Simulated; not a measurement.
# Cu2P2Fe2O2, PBE: a self-consistent calculation at fixed positions

Program: an electronic-structure code (development build), plane waves with its own PAW datasets. The cell is a known structure type with other elements put in, at an estimated volume. It was generated, and needn't be a real material.

## Input

Lengths are in Å, energies in eV and positions fractional. Keys for the starting density, mixing and convergence are left out.

```yaml
crystal:
  lattice:
    - [3.772643, 0.0, 0.0]
    - [0.0, 3.772643, 0.0]
    - [0.0, 0.0, 8.533582]
  atoms:
    - { symbol: Cu, position: [0.75, 0.25, 0.5] }
    - { symbol: Cu, position: [0.25, 0.75, 0.5] }
    - { symbol: P, position: [0.25, 0.25, 0.3442] }
    - { symbol: P, position: [0.75, 0.75, 0.6558] }
    - { symbol: Fe, position: [0.25, 0.75, 0.0] }
    - { symbol: Fe, position: [0.75, 0.25, 0.0] }
    - { symbol: O, position: [0.25, 0.25, 0.9256] }
    - { symbol: O, position: [0.75, 0.75, 0.0744] }
kpoints:
  mp_grid: { grid: [5, 5, 2], shift: [0.5, 0.5, 0.5] }
magnetization:
  spin_polarized: false
scf:
  occupations: { method: cold, width: 0.014 }
  lower_state_search: "off"
hamiltonian:
  pseudopotentials: { kind: paw }
  xc: pbe
basis:
  ecutwfc: 420
```

## Result

- Free energy: -24852.3679 eV per cell, -3106.5460 eV per atom (its zero depends on the PAW datasets)
- Energy extrapolated to zero smearing: -24852.3676 eV per cell
- Valence electrons: 92
- k-points at the start of the run: 6
- Spin: not polarised

Electrons near each atom are the smooth valence density's integral over a sphere (radii in Å: Cu 1.40, P 1.39, Fe 1.40, O 0.95). The spheres may overlap, only waves up to 11 Å⁻¹ are summed, and the values aren't ionic charges.

| Atom | Electrons |
|---|---|
| Cu 1 | 18.98 |
| Cu 2 | 18.98 |
| P 3 | 4.44 |
| P 4 | 4.44 |
| Fe 5 | 15.94 |
| Fe 6 | 15.94 |
| O 7 | 5.62 |
| O 8 | 5.62 |

Long-wave Fourier components of the smooth valence density, as its integral over the cell times exp(-iG·r), in electrons:

| h k l | d, Å | Re | Im |
|---|---|---|---|
| 0 0 1 | 8.534 | -0.77 | 0.00 |
| 0 0 2 | 4.267 | 63.0 | 0.00 |
| 0 1 1 | 3.450 | 0.64 | 0.00 |
| 0 1 -1 | 3.450 | -0.64 | 0.00 |
| 1 0 1 | 3.450 | 0.64 | 0.00 |
| 1 0 -1 | 3.450 | -0.64 | 0.00 |
| 0 0 3 | 2.845 | -2.04 | 0.00 |
| 0 1 2 | 2.826 | 9.59 | 0.00 |
| 0 1 -2 | 2.826 | -9.59 | 0.00 |
| 1 0 2 | 2.826 | 9.59 | 0.00 |
| 1 0 -2 | 2.826 | -9.59 | 0.00 |
| 1 1 0 | 2.668 | 38.0 | 0.00 |
| 1 -1 0 | 2.668 | -38.0 | 0.00 |
| 1 1 1 | 2.546 | -11.7 | 0.00 |

This state isn't known to be the ground state.
